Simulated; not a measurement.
# Cu4Ni4Sb8, PBE: a self-consistent calculation at fixed positions

Program: an electronic-structure code (development build), plane waves with its own PAW datasets. The cell is strained, with displaced atoms. It was generated, and needn't be a real material.

## Input

Lengths are in Å, energies in eV and positions fractional. Keys for the starting density, mixing and convergence are left out.

```yaml
crystal:
  lattice:
    - [8.166535, 0.00283, -0.000121]
    - [-4.080816, 7.056012, 0.011762]
    - [-7.7e-05, 0.008569, 5.180295]
  atoms:
    - { symbol: Cu, position: [0.988396, 0.037263, 0.998562] }
    - { symbol: Cu, position: [0.995829, 0.519432, 0.033582] }
    - { symbol: Cu, position: [0.497289, 0.022204, 0.001484] }
    - { symbol: Cu, position: [0.545799, 0.476922, 0.047807] }
    - { symbol: Ni, position: [0.98889, 0.982728, 0.473983] }
    - { symbol: Ni, position: [0.012953, 0.525654, 0.461946] }
    - { symbol: Ni, position: [0.528026, 0.00795, 0.510152] }
    - { symbol: Ni, position: [0.473986, 0.47579, 0.464192] }
    - { symbol: Sb, position: [0.20528, 0.365243, 0.24373] }
    - { symbol: Sb, position: [0.133302, 0.805741, 0.325224] }
    - { symbol: Sb, position: [0.651803, 0.31549, 0.250793] }
    - { symbol: Sb, position: [0.661883, 0.816242, 0.29066] }
    - { symbol: Sb, position: [0.293034, 0.185925, 0.745108] }
    - { symbol: Sb, position: [0.326251, 0.657514, 0.681498] }
    - { symbol: Sb, position: [0.834534, 0.169968, 0.671003] }
    - { symbol: Sb, position: [0.813638, 0.620878, 0.724568] }
kpoints:
  mp_grid: { grid: [3, 3, 4], shift: [0.5, 0.5, 0.0] }
magnetization:
  spin_polarized: false
scf:
  occupations: { method: fermi_dirac }
  lower_state_search: "off"
hamiltonian:
  pseudopotentials: { kind: paw }
  xc: pbe
basis:
  ecutwfc: 420
```

## Result

- Free energy: -101732.4161 eV per cell, -6358.2760 eV per atom (its zero depends on the PAW datasets)
- Energy extrapolated to zero smearing: -101732.3044 eV per cell
- Valence electrons: 268
- k-points at the start of the run: 19
- Spin: not polarised

Electrons near each atom are the smooth valence density's integral over a sphere (radii in Å: Cu 1.40, Ni 1.38, Sb 1.40). The spheres may overlap, only waves up to 11 Å⁻¹ are summed, and the values aren't ionic charges.

| Atom | Electrons |
|---|---|
| Cu 1 | 18.58 |
| Cu 2 | 18.72 |
| Cu 3 | 18.47 |
| Cu 4 | 19.14 |
| Ni 5 | 17.90 |
| Ni 6 | 18.39 |
| Ni 7 | 17.89 |
| Ni 8 | 18.26 |
| Sb 9 | 13.31 |
| Sb 10 | 13.51 |
| Sb 11 | 13.46 |
| Sb 12 | 13.19 |
| Sb 13 | 13.18 |
| Sb 14 | 13.17 |
| Sb 15 | 13.23 |
| Sb 16 | 13.18 |

Long-wave Fourier components of the smooth valence density, as the integral over the cell of the density times exp(-iG·r), in electrons:

| h k l | d, Å | Re | Im |
|---|---|---|---|
| 1 0 0 | 7.071 | 1.22 | 5.20 |
| 1 -1 0 | 7.066 | 1.42 | -5.91 |
| 0 1 0 | 7.057 | -9.53 | -7.05 |
| 0 0 1 | 5.180 | -17.6 | -18.8 |
| 0 1 1 | 4.183 | 1.46 | -1.76 |
| 1 0 1 | 4.182 | -0.14 | 6.58 |
| 1 -1 -1 | 4.181 | 6.00 | -7.94 |
| 1 0 -1 | 4.176 | -3.95 | 3.12 |
| 1 -1 1 | 4.175 | -0.32 | -14.1 |
| 0 1 -1 | 4.169 | -5.55 | -28.4 |
| 2 -1 0 | 4.083 | 4.31 | -0.96 |
| 1 1 0 | 4.078 | 0.75 | 17.8 |
| 1 -2 0 | 4.075 | -0.24 | 26.8 |
| 2 0 0 | 3.535 | 72.6 | -10.0 |

This state isn't known to be the ground state. Spin polarisation was switched off, and a magnetic state may lie much lower.
